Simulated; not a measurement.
# InRbSe2, PBE: a self-consistent calculation at fixed positions

Program: an electronic-structure code (development build), plane waves with its own PAW datasets. The cell is a known structure type with other elements put in, at an estimated volume. It was generated, and needn't be a real material.

## Input

Lengths are in Å, energies in eV and positions fractional. Keys for the starting density, mixing and convergence are left out.

```yaml
crystal:
  lattice:
    - [2.106234, 3.648099, 0.0]
    - [-2.106234, 3.648099, 0.0]
    - [0.0, -2.432066, 7.343851]
  atoms:
    - { symbol: In, position: [0.0, 0.0, 0.0] }
    - { symbol: Rb, position: [0.5, 0.5, 0.5] }
    - { symbol: Se, position: [0.26, 0.26, 0.78] }
    - { symbol: Se, position: [0.74, 0.74, 0.22] }
kpoints:
  mp_grid: { grid: [5, 5, 3], shift: [0.0, 0.0, 0.0] }
magnetization:
  spin_polarized: false
scf:
  occupations: { method: fermi_dirac, width: 0.0585 }
  lower_state_search: "off"
hamiltonian:
  pseudopotentials: { kind: paw }
  xc: pbe
basis:
  ecutwfc: 420
```

## Result

- Free energy: -19806.2385 eV per cell, -4951.5596 eV per atom (its zero depends on the PAW datasets)
- Energy extrapolated to zero smearing: -19806.2385 eV per cell
- Valence electrons: 54
- k-points at the start of the run: 24
- Spin: not polarised

Electrons near each atom are the smooth valence density's integral over a sphere (radii in Å: In 1.40, Rb 1.40, Se 1.40). The spheres may overlap, only waves up to 11 Å⁻¹ are summed, and the values aren't ionic charges.

| Atom | Electrons |
|---|---|
| In 1 | 11.18 |
| Rb 2 | 7.54 |
| Se 3 | 14.98 |
| Se 4 | 14.98 |

Long-wave Fourier components of the smooth valence density, as the integral over the cell of the density times exp(-iG·r), in electrons:

| h k l | d, Å | Re | Im |
|---|---|---|---|
| 0 0 1 | 7.344 | 9.53 | 0.00 |
| 0 0 2 | 3.672 | -8.88 | 0.00 |
| 0 1 0 | 3.599 | 1.96 | 0.00 |
| 1 1 -1 | 3.599 | 1.96 | 0.00 |
| 1 0 0 | 3.599 | 1.96 | 0.00 |
| 1 1 0 | 3.463 | -10.3 | 0.00 |
| 0 1 -1 | 3.463 | -10.3 | 0.00 |
| 1 0 -1 | 3.463 | -10.3 | 0.00 |
| 0 1 1 | 3.042 | 33.2 | 0.00 |
| 1 0 1 | 3.042 | 33.2 | 0.00 |
| 1 1 -2 | 3.042 | 33.2 | 0.00 |
| 0 1 -2 | 2.810 | -3.18 | 0.00 |
| 1 1 1 | 2.810 | -3.18 | 0.00 |
| 1 0 -2 | 2.810 | -3.18 | 0.00 |

This state isn't known to be the ground state.
